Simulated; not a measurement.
# B6Ni3Er2, PBE: a self-consistent calculation at fixed positions

Program: an electronic-structure code (development build), plane waves with its own PAW datasets. The cell is strained, with displaced atoms. It was generated, and needn't be a real material.

## Input

Lengths are in Å, energies in eV and positions fractional. Keys for the starting density, mixing and convergence are left out.

```yaml
crystal:
  lattice:
    - [3.87425, 4.429267, 0.062348]
    - [3.762668, -4.32972, -0.088131]
    - [0.011591, -0.060352, -3.55552]
  atoms:
    - { symbol: B, position: [0.325489, 0.29966, 0.512781] }
    - { symbol: B, position: [0.679749, 0.650766, 0.500411] }
    - { symbol: Ni, position: [0.989994, 0.984917, 0.502161] }
    - { symbol: B, position: [0.377368, 0.068182, 0.417063] }
    - { symbol: B, position: [0.634939, 0.932748, 0.4757] }
    - { symbol: B, position: [0.101736, 0.364671, 0.534646] }
    - { symbol: B, position: [0.896017, 0.616416, 0.511483] }
    - { symbol: Ni, position: [0.253441, 0.232831, 0.980539] }
    - { symbol: Ni, position: [0.786795, 0.778263, 0.994367] }
    - { symbol: Er, position: [0.257697, 0.763329, 0.04109] }
    - { symbol: Er, position: [0.735988, 0.296783, 0.016433] }
kpoints:
  mp_grid: { grid: [3, 3, 5], shift: [0.5, 0.5, 0.0] }
magnetization:
  spin_polarized: false
scf:
  occupations: { method: fermi_dirac }
  lower_state_search: "off"
hamiltonian:
  pseudopotentials: { kind: paw }
  xc: pbe
basis:
  ecutwfc: 420
```

## Result

- Free energy: -42625.9926 eV per cell, -3875.0902 eV per atom (its zero depends on the PAW datasets)
- Energy extrapolated to zero smearing: -42625.4223 eV per cell
- Valence electrons: 116
- k-points at the start of the run: 23
- Spin: not polarised

Electrons near each atom are the smooth valence density's integral over a sphere (radii in Å: B 1.15, Ni 1.38, Er 1.40). The spheres may overlap, only waves up to 11 Å⁻¹ are summed, and the values aren't ionic charges.

| Atom | Electrons |
|---|---|
| B 1 | 4.19 |
| B 2 | 3.78 |
| Ni 3 | 18.18 |
| B 4 | 3.55 |
| B 5 | 3.14 |
| B 6 | 3.36 |
| B 7 | 3.60 |
| Ni 8 | 18.72 |
| Ni 9 | 18.45 |
| Er 10 | 20.20 |
| Er 11 | 20.12 |

Long-wave Fourier components of the smooth valence density, as its integral over the cell times exp(-iG·r), in electrons:

| h k l | d, Å | Re | Im |
|---|---|---|---|
| 1 0 0 | 5.829 | 15.7 | 0.75 |
| 0 1 0 | 5.681 | 16.0 | 1.58 |
| 1 -1 0 | 4.377 | 14.9 | -11.3 |
| 1 1 0 | 3.817 | 9.28 | 0.97 |
| 0 0 1 | 3.554 | 35.7 | -3.80 |
| 1 0 -1 | 3.058 | -10.8 | -2.59 |
| 0 1 1 | 3.051 | -8.33 | -1.60 |
| 1 0 1 | 3.011 | -13.0 | 0.56 |
| 0 1 -1 | 2.976 | -15.3 | -0.27 |
| 2 0 0 | 2.914 | -41.5 | 7.36 |
| 0 2 0 | 2.841 | -37.7 | 13.8 |
| 1 -1 -1 | 2.806 | -13.7 | -14.8 |
| 2 -1 0 | 2.749 | 20.2 | 1.73 |
| 1 -1 1 | 2.714 | -15.3 | 0.26 |

This state isn't known to be the ground state.
